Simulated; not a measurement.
# S4GeBiRu2, PBE: a self-consistent calculation at fixed positions

Program: an electronic-structure code (development build), plane waves with its own PAW datasets. The cell is a known structure type with other elements put in, at an estimated volume. It was generated, and needn't be a real material.

## Input

Lengths are in Å, energies in eV and positions fractional. Keys for the starting density, mixing and convergence are left out.

```yaml
crystal:
  lattice:
    - [0.0, 5.576474, 0.0]
    - [5.576474, 0.0, 0.0]
    - [2.788237, 2.788237, -5.356812]
  atoms:
    - { symbol: S, position: [0.4, 0.4, 0.7358] }
    - { symbol: S, position: [0.6, 0.1358, 0.2642] }
    - { symbol: S, position: [0.8642, 0.8642, 0.7358] }
    - { symbol: S, position: [0.1358, 0.6, 0.2642] }
    - { symbol: Ge, position: [0.5, 0.5, 0.0] }
    - { symbol: Bi, position: [0.0, 0.0, 0.0] }
    - { symbol: Ru, position: [0.75, 0.25, 0.5] }
    - { symbol: Ru, position: [0.25, 0.75, 0.5] }
kpoints:
  mp_grid: { grid: [4, 4, 4], shift: [0.0, 0.0, 0.0] }
magnetization:
  spin_polarized: false
scf:
  occupations: { method: gaussian, width: 0.0124 }
  lower_state_search: "off"
hamiltonian:
  pseudopotentials: { kind: paw }
  xc: pbe
basis:
  ecutwfc: 420
```

## Result

- Free energy: -32055.3740 eV per cell, -4006.9218 eV per atom (its zero depends on the PAW datasets)
- Energy extrapolated to zero smearing: -32055.3733 eV per cell
- Valence electrons: 85
- k-points at the start of the run: 13
- Spin: not polarised

Electrons near each atom are the smooth valence density's integral over a sphere (radii in Å: S 1.32, Ge 1.40, Bi 1.40, Ru 1.40). The spheres may overlap, only waves up to 11 Å⁻¹ are summed, and the values aren't ionic charges.

| Atom | Electrons |
|---|---|
| S 1 | 5.58 |
| S 2 | 5.58 |
| S 3 | 5.58 |
| S 4 | 5.58 |
| Ge 5 | 13.14 |
| Bi 6 | 12.88 |
| Ru 7 | 15.21 |
| Ru 8 | 15.21 |

Long-wave Fourier components of the smooth valence density, as its integral over the cell times exp(-iG·r), in electrons:

| h k l | d, Å | Re | Im |
|---|---|---|---|
| 0 0 1 | 5.357 | -4.73 | 0.00 |
| 0 1 0 | 4.947 | -1.78 | 0.00 |
| 0 1 1 | 4.947 | -1.78 | 0.00 |
| 1 0 0 | 4.947 | -1.78 | 0.00 |
| 1 0 1 | 4.947 | -1.78 | 0.00 |
| 1 1 1 | 3.943 | -2.53 | 0.00 |
| 1 -1 0 | 3.943 | -2.53 | 0.00 |
| 1 1 0 | 3.176 | 38.4 | 11.2 |
| 1 1 2 | 3.176 | 38.4 | -11.2 |
| 1 -1 1 | 3.176 | 38.4 | 11.2 |
| 1 -1 -1 | 3.176 | 38.4 | -11.2 |
| 0 1 2 | 3.007 | -0.78 | 0.00 |
| 0 1 -1 | 3.007 | -0.78 | 0.00 |
| 1 0 2 | 3.007 | -0.78 | 0.00 |

This state isn't known to be the ground state.
